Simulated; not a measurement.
# BrHgLi, a composed functional: a self-consistent calculation at fixed positions

Program: an electronic-structure code (development build), plane waves with its own PAW datasets. The cell is a known structure type with other elements put in, then strained and with its atoms displaced. It was generated, and needn't be a real material.

## Input

Lengths are in Å, energies in eV and positions fractional. Keys for the starting density, mixing and convergence are left out.

```yaml
crystal:
  lattice:
    - [0.08633, 2.952535, 3.009287]
    - [3.012384, 0.025731, 3.069885]
    - [2.994829, 2.995579, 0.043286]
  atoms:
    - { symbol: Br, position: [0.005856, 0.977915, 0.012657] }
    - { symbol: Hg, position: [0.747247, 0.757348, 0.750739] }
    - { symbol: Li, position: [0.254505, 0.248378, 0.251022] }
kpoints:
  mp_grid: { grid: [5, 5, 5], shift: [0.0, 0.5, 0.0] }
magnetization:
  spin_polarized: false
scf:
  occupations: { method: fermi_dirac }
  lower_state_search: "off"
hamiltonian:
  pseudopotentials: { kind: paw }
  xc: { exchange: rpw86, correlation: lda }
basis:
  ecutwfc: 420
```

## Result

- Free energy: -17052.8359 eV per cell, -5684.2786 eV per atom (its zero depends on the PAW datasets)
- Energy extrapolated to zero smearing: -17052.8277 eV per cell
- Valence electrons: 30
- k-points at the start of the run: 63
- Spin: not polarised

Electrons near each atom are the smooth valence density's integral over a sphere (radii in Å: Br 1.40, Hg 1.40, Li 1.40). The spheres may overlap, only waves up to 11 Å⁻¹ are summed, and the values aren't ionic charges.

| Atom | Electrons |
|---|---|
| Br 1 | 6.54 |
| Hg 2 | 18.98 |
| Li 3 | 2.84 |

Long-wave Fourier components of the smooth valence density, as its integral over the cell times exp(-iG·r), in electrons:

| h k l | d, Å | Re | Im |
|---|---|---|---|
| 1 1 1 | 3.500 | 3.23 | -12.0 |
| 0 1 0 | 3.459 | 4.21 | 12.5 |
| 0 0 1 | 3.434 | 3.62 | 11.6 |
| 1 0 0 | 3.367 | 3.21 | 11.6 |
| 1 1 0 | 3.017 | -11.5 | 0.70 |
| 1 0 1 | 2.961 | -11.4 | -0.39 |
| 0 1 1 | 2.958 | -11.4 | 0.78 |
| 1 2 1 | 2.150 | 11.3 | -0.52 |
| 0 1 -1 | 2.120 | 11.1 | -0.09 |
| 1 1 2 | 2.118 | 11.1 | -0.43 |
| 2 1 1 | 2.106 | 11.0 | -0.23 |
| 1 0 -1 | 2.076 | 10.7 | 0.19 |
| 1 -1 0 | 2.069 | 10.6 | 0.30 |
| 2 2 1 | 1.831 | 0.81 | 5.31 |

This state isn't known to be the ground state.
